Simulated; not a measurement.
# Zn8Cl4N4, r2SCAN: a self-consistent calculation at fixed positions

Program: an electronic-structure code (development build), plane waves with its own PAW datasets. The cell is strained, with displaced atoms. It was generated, and needn't be a real material.

## Input

Lengths are in Å, energies in eV and positions fractional. Keys for the starting density, mixing and convergence are left out.

```yaml
crystal:
  lattice:
    - [5.821463, 0.106777, -0.008189]
    - [0.128648, 7.256654, -0.236538]
    - [-0.007926, -0.190024, 5.82092]
  atoms:
    - { symbol: Zn, position: [0.391811, 0.317628, 0.670264] }
    - { symbol: Zn, position: [0.62088, 0.660763, 0.147047] }
    - { symbol: Zn, position: [0.08931, 0.824764, 0.189695] }
    - { symbol: Zn, position: [0.897646, 0.18193, 0.692251] }
    - { symbol: Zn, position: [0.027237, 0.455409, 0.332302] }
    - { symbol: Zn, position: [0.977341, 0.533934, 0.845958] }
    - { symbol: Zn, position: [0.459612, 0.926499, 0.827558] }
    - { symbol: Zn, position: [0.522137, 0.053285, 0.322575] }
    - { symbol: Cl, position: [0.58156, 0.627212, 0.644216] }
    - { symbol: Cl, position: [0.408583, 0.387801, 0.134497] }
    - { symbol: Cl, position: [0.884346, 0.11473, 0.112225] }
    - { symbol: Cl, position: [0.110264, 0.907225, 0.641099] }
    - { symbol: "N", position: [0.049866, 0.377735, 0.653228] }
    - { symbol: "N", position: [0.958353, 0.619193, 0.103046] }
    - { symbol: "N", position: [0.451186, 0.88566, 0.125376] }
    - { symbol: "N", position: [0.581651, 0.126618, 0.633495] }
kpoints:
  mp_grid: { grid: [3, 3, 3], shift: [0.5, 0.0, 0.5] }
magnetization:
  spin_polarized: false
scf:
  occupations: { method: fermi_dirac }
  lower_state_search: "off"
hamiltonian:
  pseudopotentials: { kind: paw }
  xc: r2scan
basis:
  ecutwfc: 500
```

## Result

- Free energy: -32484.1977 eV per cell, -2030.2624 eV per atom (its zero depends on the PAW datasets)
- Energy extrapolated to zero smearing: -32484.1977 eV per cell
- Valence electrons: 144
- k-points at the start of the run: 14
- Spin: not polarised

Electrons near each atom are the smooth valence density's integral over a sphere (radii in Å: Zn 1.40, Cl 1.28, N 1.02). The spheres may overlap, only waves up to 11 Å⁻¹ are summed, and the values aren't ionic charges.

| Atom | Electrons |
|---|---|
| Zn 1 | 11.88 |
| Zn 2 | 11.64 |
| Zn 3 | 11.73 |
| Zn 4 | 12.21 |
| Zn 5 | 11.56 |
| Zn 6 | 13.35 |
| Zn 7 | 11.92 |
| Zn 8 | 12.27 |
| Cl 9 | 6.28 |
| Cl 10 | 6.29 |
| Cl 11 | 6.30 |
| Cl 12 | 6.33 |
| N 13 | 5.34 |
| N 14 | 5.39 |
| N 15 | 5.20 |
| N 16 | 5.08 |

Long-wave Fourier components of the smooth valence density, as its integral over the cell times exp(-iG·r), in electrons:

| h k l | d, Å | Re | Im |
|---|---|---|---|
| 0 1 0 | 7.242 | -1.06 | -0.95 |
| 1 0 0 | 5.819 | 0.90 | 0.36 |
| 0 0 1 | 5.812 | 4.77 | 2.47 |
| 0 1 -1 | 4.684 | -21.8 | 21.3 |
| 1 1 0 | 4.618 | -21.6 | -2.14 |
| 1 -1 0 | 4.458 | -22.7 | 0.52 |
| 0 1 1 | 4.395 | 16.8 | 21.5 |
| 1 0 -1 | 4.114 | -0.01 | 3.52 |
| 1 0 1 | 4.110 | 2.24 | 3.12 |
| 1 1 -1 | 3.692 | -6.49 | -8.54 |
| 0 2 0 | 3.621 | 11.1 | 1.38 |
| 1 -1 1 | 3.606 | -6.89 | -3.88 |
| 1 1 1 | 3.543 | 4.11 | -5.37 |
| 1 -1 -1 | 3.472 | 6.93 | -2.85 |

This state isn't known to be the ground state.
